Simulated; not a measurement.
# Ni2Sn2Ca2, PBE: a self-consistent calculation at fixed positions

Program: an electronic-structure code (development build), plane waves with its own PAW datasets. The cell is a known structure type with other elements put in, at an estimated volume. It was generated, and needn't be a real material.

## Input

Lengths are in Å, energies in eV and positions fractional. Keys for the starting density, mixing and convergence are left out.

```yaml
crystal:
  lattice:
    - [-2.152717, 3.393855, 3.716851]
    - [4.305434, 0.0, 0.0]
    - [2.152717, 3.393855, -3.716851]
  atoms:
    - { symbol: Ni, position: [0.89909, 0.68259, 0.53391] }
    - { symbol: Ni, position: [0.46609, 0.68259, 0.10091] }
    - { symbol: Sn, position: [0.3206, 0.013, 0.2946] }
    - { symbol: Sn, position: [0.7054, 0.013, 0.6794] }
    - { symbol: Ca, position: [0.3058, 0.3058, 0.6942] }
    - { symbol: Ca, position: [0.8876, 0.3876, 0.1124] }
kpoints:
  mp_grid: { grid: [4, 5, 4], shift: [0.5, 0.0, 0.5] }
magnetization:
  spin_polarized: false
scf:
  occupations: { method: cold, width: 0.0115 }
  lower_state_search: "off"
hamiltonian:
  pseudopotentials: { kind: paw }
  xc: pbe
basis:
  ecutwfc: 420
```

## Result

- Free energy: -27362.7717 eV per cell, -4560.4620 eV per atom (its zero depends on the PAW datasets)
- Energy extrapolated to zero smearing: -27362.7716 eV per cell
- Valence electrons: 84
- k-points at the start of the run: 26
- Spin: not polarised

Electrons near each atom are the smooth valence density's integral over a sphere (radii in Å: Ni 1.38, Sn 1.40, Ca 1.40). The spheres may overlap, only waves up to 11 Å⁻¹ are summed, and the values aren't ionic charges.

| Atom | Electrons |
|---|---|
| Ni 1 | 17.75 |
| Ni 2 | 17.75 |
| Sn 3 | 12.74 |
| Sn 4 | 12.74 |
| Ca 5 | 8.75 |
| Ca 6 | 8.64 |

Long-wave Fourier components of the smooth valence density, as its integral over the cell times exp(-iG·r), in electrons:

| h k l | d, Å | Re | Im |
|---|---|---|---|
| 0 0 1 | 5.013 | -7.48 | -4.52 |
| 1 0 0 | 5.013 | -7.48 | 4.52 |
| 0 1 0 | 3.726 | -0.41 | 15.1 |
| 1 -1 -1 | 3.726 | -0.41 | 15.1 |
| 1 0 -1 | 3.717 | -4.82 | -14.6 |
| 0 1 1 | 3.636 | -0.55 | 0.00 |
| 1 -1 0 | 3.636 | -0.55 | 0.00 |
| 1 0 1 | 3.394 | -27.6 | 0.00 |
| 0 1 -1 | 2.599 | -13.0 | -4.81 |
| 1 1 0 | 2.599 | -13.0 | -4.81 |
| 1 -1 -2 | 2.599 | -13.0 | -4.81 |
| 2 -1 -1 | 2.599 | -13.0 | -4.81 |
| 0 1 2 | 2.509 | -6.23 | 27.3 |
| 1 1 1 | 2.509 | -6.23 | -27.2 |

This state isn't known to be the ground state.
